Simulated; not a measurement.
# Si6Ag4Li6, a composed functional: a self-consistent calculation at fixed positions

Program: an electronic-structure code (development build), plane waves with its own PAW datasets. The cell is a known structure type with other elements put in, at an estimated volume, with no exact symmetry. It was generated, and needn't be a real material.

## Input

Lengths are in Å, energies in eV and positions fractional. Keys for the starting density, mixing and convergence are left out.

```yaml
crystal:
  lattice:
    - [6.15073104, -0.00452796, 0.00179506]
    - [-0.00452796, 6.07719249, 0.03049205]
    - [0.00182691, 0.03104063, 6.16067901]
  atoms:
    - { symbol: Si, position: [0.263909, 0.214212, 0.251696] }
    - { symbol: Si, position: [0.261223, 0.257805, 0.759522] }
    - { symbol: Si, position: [0.756652, 0.819356, 0.714381] }
    - { symbol: Si, position: [0.733051, 0.723654, 0.223149] }
    - { symbol: Ag, position: [0.015378, 0.96853, 0.00385] }
    - { symbol: Ag, position: [0.444736, 0.027884, 0.535675] }
    - { symbol: Ag, position: [0.502086, 0.475651, 0.007119] }
    - { symbol: Ag, position: [0.9892, 0.527975, 0.443305] }
    - { symbol: Li, position: [0.998663, 0.007906, 0.501006] }
    - { symbol: Li, position: [0.485182, 0.992668, 0.020365] }
    - { symbol: Li, position: [0.475045, 0.500623, 0.548475] }
    - { symbol: Li, position: [0.008012, 0.458032, 0.988591] }
    - { symbol: Si, position: [0.220522, 0.738729, 0.258135] }
    - { symbol: Si, position: [0.75096, 0.240172, 0.774205] }
    - { symbol: Li, position: [0.746285, 0.244309, 0.238394] }
    - { symbol: Li, position: [0.315944, 0.734229, 0.766764] }
kpoints:
  mp_grid: { grid: [3, 3, 3], shift: [0.5, 0.0, 0.5] }
magnetization:
  spin_polarized: false
scf:
  occupations: { method: fermi_dirac, width: 0.0161 }
  lower_state_search: "off"
hamiltonian:
  pseudopotentials: { kind: paw }
  xc: { exchange: { slater: 0.34, rpw86: 0.66 }, correlation: pbesol }
basis:
  ecutwfc: 420
```

## Result

- Free energy: -35280.3433 eV per cell, -2205.0215 eV per atom (its zero depends on the PAW datasets)
- Energy extrapolated to zero smearing: -35280.3403 eV per cell
- Valence electrons: 118
- k-points at the start of the run: 14
- Spin: not polarised

Electrons near each atom are the smooth valence density's integral over a sphere (radii in Å: Si 1.40, Ag 1.40, Li 1.40). The spheres may overlap, only waves up to 11 Å⁻¹ are summed, and the values aren't ionic charges.

| Atom | Electrons |
|---|---|
| Si 1 | 3.41 |
| Si 2 | 3.50 |
| Si 3 | 3.29 |
| Si 4 | 3.33 |
| Ag 5 | 18.35 |
| Ag 6 | 18.50 |
| Ag 7 | 18.38 |
| Ag 8 | 18.39 |
| Li 9 | 3.10 |
| Li 10 | 3.11 |
| Li 11 | 2.98 |
| Li 12 | 3.00 |
| Si 13 | 3.53 |
| Si 14 | 3.28 |
| Li 15 | 2.88 |
| Li 16 | 3.03 |

Long-wave Fourier components of the smooth valence density, as its integral over the cell times exp(-iG·r), in electrons:

| h k l | d, Å | Re | Im |
|---|---|---|---|
| 0 0 1 | 6.160 | 2.33 | -2.74 |
| 1 0 0 | 6.151 | -0.24 | -6.55 |
| 0 1 0 | 6.077 | 1.04 | -0.17 |
| 1 0 1 | 4.354 | 0.89 | -6.36 |
| 1 0 -1 | 4.351 | -2.27 | 12.4 |
| 0 1 1 | 4.348 | 0.67 | 8.33 |
| 1 -1 0 | 4.326 | 1.62 | -16.3 |
| 1 1 0 | 4.320 | 0.42 | 2.64 |
| 0 1 -1 | 4.305 | -2.61 | -8.64 |
| 1 -1 -1 | 3.552 | 45.8 | 1.61 |
| 1 1 1 | 3.550 | 47.5 | 4.72 |
| 1 -1 1 | 3.529 | 40.8 | 5.83 |
| 1 1 -1 | 3.524 | 46.1 | 1.37 |
| 0 0 2 | 3.080 | 43.5 | -0.47 |

This state isn't known to be the ground state.
